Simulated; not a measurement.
# Cu4Tm4S8, a composed functional: a self-consistent calculation at fixed positions

Program: an electronic-structure code (development build), plane waves with its own PAW datasets. The cell is a known structure type with other elements put in, at an estimated volume. It was generated, and needn't be a real material.

## Input

Lengths are in Å, energies in eV and positions fractional. Keys for the starting density, mixing and convergence are left out.

```yaml
crystal:
  lattice:
    - [6.324125, 0.0, 0.0]
    - [0.0, 6.933279, 0.0]
    - [-0.954975, 0.0, 6.562987]
  atoms:
    - { symbol: Cu, position: [0.40991, 0.15557, 0.4384] }
    - { symbol: Cu, position: [0.59009, 0.65557, 0.0616] }
    - { symbol: Cu, position: [0.59009, 0.84443, 0.5616] }
    - { symbol: Cu, position: [0.40991, 0.34443, 0.9384] }
    - { symbol: Tm, position: [0.80621, 0.05042, 0.19696] }
    - { symbol: Tm, position: [0.19379, 0.55042, 0.30304] }
    - { symbol: Tm, position: [0.19379, 0.94958, 0.80304] }
    - { symbol: Tm, position: [0.80621, 0.44958, 0.69696] }
    - { symbol: S, position: [0.4096, 0.6154, 0.7161] }
    - { symbol: S, position: [0.5904, 0.1154, 0.7839] }
    - { symbol: S, position: [0.5904, 0.3846, 0.2839] }
    - { symbol: S, position: [0.4096, 0.8846, 0.2161] }
    - { symbol: S, position: [0.0748, 0.2283, 0.4999] }
    - { symbol: S, position: [0.9252, 0.7283, 0.0001] }
    - { symbol: S, position: [0.9252, 0.7717, 0.5001] }
    - { symbol: S, position: [0.0748, 0.2717, 0.9999] }
kpoints:
  mp_grid: { grid: [3, 3, 3], shift: [0.5, 0.0, 0.0] }
magnetization:
  spin_polarized: false
scf:
  occupations: { method: fermi_dirac }
  lower_state_search: standard
hamiltonian:
  pseudopotentials: { kind: paw }
  xc: { exchange: r2scan, correlation: pbesol }
basis:
  ecutwfc: 500
```

## Result

- Free energy: -85569.4682 eV per cell, -5348.0918 eV per atom (its zero depends on the PAW datasets)
- Energy extrapolated to zero smearing: -85568.8282 eV per cell
- Valence electrons: 216
- k-points at the start of the run: 10
- Spin: not polarised

Electrons near each atom are the smooth valence density's integral over a sphere (radii in Å: Cu 1.40, Tm 1.40, S 1.32). The spheres may overlap, only waves up to 11 Å⁻¹ are summed, and the values aren't ionic charges.

| Atom | Electrons |
|---|---|
| Cu 1 | 18.78 |
| Cu 2 | 18.78 |
| Cu 3 | 18.78 |
| Cu 4 | 18.78 |
| Tm 5 | 20.82 |
| Tm 6 | 20.82 |
| Tm 7 | 20.82 |
| Tm 8 | 20.82 |
| S 9 | 5.54 |
| S 10 | 5.54 |
| S 11 | 5.54 |
| S 12 | 5.54 |
| S 13 | 5.53 |
| S 14 | 5.53 |
| S 15 | 5.53 |
| S 16 | 5.53 |

Long-wave Fourier components of the smooth valence density, as the integral over the cell of the density times exp(-iG·r), in electrons:

| h k l | d, Å | Re | Im |
|---|---|---|---|
| 1 0 0 | 6.258 | -30.1 | 0.00 |
| 0 1 1 | 4.766 | -10.7 | 0.00 |
| 0 1 -1 | 4.766 | -10.7 | 0.00 |
| 1 1 0 | 4.646 | -9.34 | 0.00 |
| 1 -1 0 | 4.646 | 9.34 | 0.00 |
| 1 1 -1 | 3.999 | -15.4 | 0.00 |
| 1 -1 -1 | 3.999 | -15.4 | 0.00 |
| 1 1 1 | 3.614 | 76.9 | 0.00 |
| 1 -1 1 | 3.614 | 76.9 | 0.00 |
| 0 2 0 | 3.467 | 20.1 | 0.00 |
| 0 0 2 | 3.281 | -7.47 | 0.00 |
| 2 0 0 | 3.129 | -12.1 | 0.00 |
| 1 0 -2 | 3.095 | -91.0 | 0.00 |
| 0 2 1 | 3.065 | -45.4 | 0.00 |

This state isn't known to be the ground state. Spin polarisation was switched off, and a magnetic state may lie much lower.
